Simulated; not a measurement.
# I2Li2O4H8, r2SCAN: a self-consistent calculation at fixed positions

Program: an electronic-structure code (development build), plane waves with its own PAW datasets. The cell is strained, with displaced atoms. It was generated, and needn't be a real material.

## Input

Lengths are in Å, energies in eV and positions fractional. Keys for the starting density, mixing and convergence are left out.

```yaml
crystal:
  lattice:
    - [5.437261, -0.001446, -0.047703]
    - [2.661312, 6.178746, -0.063499]
    - [1.065955, 2.991196, 6.109371]
  atoms:
    - { symbol: I, position: [0.233372, 0.134655, 0.201401] }
    - { symbol: I, position: [0.732905, 0.86999, 0.779916] }
    - { symbol: Li, position: [0.297792, 0.389092, 0.478768] }
    - { symbol: Li, position: [0.721405, 0.594379, 0.534082] }
    - { symbol: O, position: [0.977649, 0.714946, 0.314298] }
    - { symbol: O, position: [0.007699, 0.290473, 0.682781] }
    - { symbol: O, position: [0.580293, 0.487448, 0.301854] }
    - { symbol: O, position: [0.404397, 0.524399, 0.706602] }
    - { symbol: H, position: [0.993032, 0.720229, 0.161012] }
    - { symbol: H, position: [0.032986, 0.293523, 0.828338] }
    - { symbol: H, position: [0.073569, 0.830545, 0.271709] }
    - { symbol: H, position: [0.936376, 0.181696, 0.706479] }
    - { symbol: H, position: [0.551831, 0.63873, 0.164639] }
    - { symbol: H, position: [0.453138, 0.364781, 0.826362] }
    - { symbol: H, position: [0.719761, 0.353582, 0.282813] }
    - { symbol: H, position: [0.283849, 0.616396, 0.738422] }
kpoints:
  mp_grid: { grid: [4, 3, 3], shift: [0.0, 0.0, 0.0] }
magnetization:
  spin_polarized: false
scf:
  occupations: { method: tetrahedron }
  lower_state_search: "off"
hamiltonian:
  pseudopotentials: { kind: paw }
  xc: r2scan
basis:
  ecutwfc: 500
```

## Result

- Free energy: -17874.5380 eV per cell, -1117.1586 eV per atom (its zero depends on the PAW datasets)
- Valence electrons: 72
- k-points at the start of the run: 19
- Spin: not polarised

Electrons near each atom are the smooth valence density's integral over a sphere (radii in Å: I 1.40, Li 1.40, O 0.95, H 0.66). The spheres may overlap, only waves up to 11 Å⁻¹ are summed, and the values aren't ionic charges.

| Atom | Electrons |
|---|---|
| I 1 | 15.15 |
| I 2 | 15.15 |
| Li 3 | 3.03 |
| Li 4 | 3.19 |
| O 5 | 5.94 |
| O 6 | 6.06 |
| O 7 | 6.01 |
| O 8 | 6.21 |
| H 9 | 0.90 |
| H 10 | 0.87 |
| H 11 | 0.94 |
| H 12 | 1.24 |
| H 13 | 0.96 |
| H 14 | 1.03 |
| H 15 | 1.03 |
| H 16 | 1.66 |

Long-wave Fourier components of the smooth valence density, as its integral over the cell times exp(-iG·r), in electrons:

| h k l | d, Å | Re | Im |
|---|---|---|---|
| 0 0 1 | 6.138 | -4.58 | 0.70 |
| 0 1 0 | 5.569 | 0.19 | -0.09 |
| 0 1 1 | 5.469 | 2.31 | -0.89 |
| 1 0 0 | 4.991 | 1.52 | 0.00 |
| 1 1 0 | 4.685 | -13.2 | -1.75 |
| 1 1 1 | 4.505 | -16.2 | -3.00 |
| 1 0 -1 | 3.948 | 16.7 | 0.67 |
| 1 0 1 | 3.801 | -17.4 | -4.06 |
| 0 1 -1 | 3.447 | 17.4 | -0.59 |
| 0 1 2 | 3.377 | -17.8 | -2.94 |
| 1 2 1 | 3.265 | -1.81 | -0.81 |
| 1 1 -1 | 3.245 | 4.88 | 0.52 |
| 1 -1 -1 | 3.196 | 29.7 | 2.01 |
| 1 -1 0 | 3.175 | 24.8 | 2.24 |

This state isn't known to be the ground state.
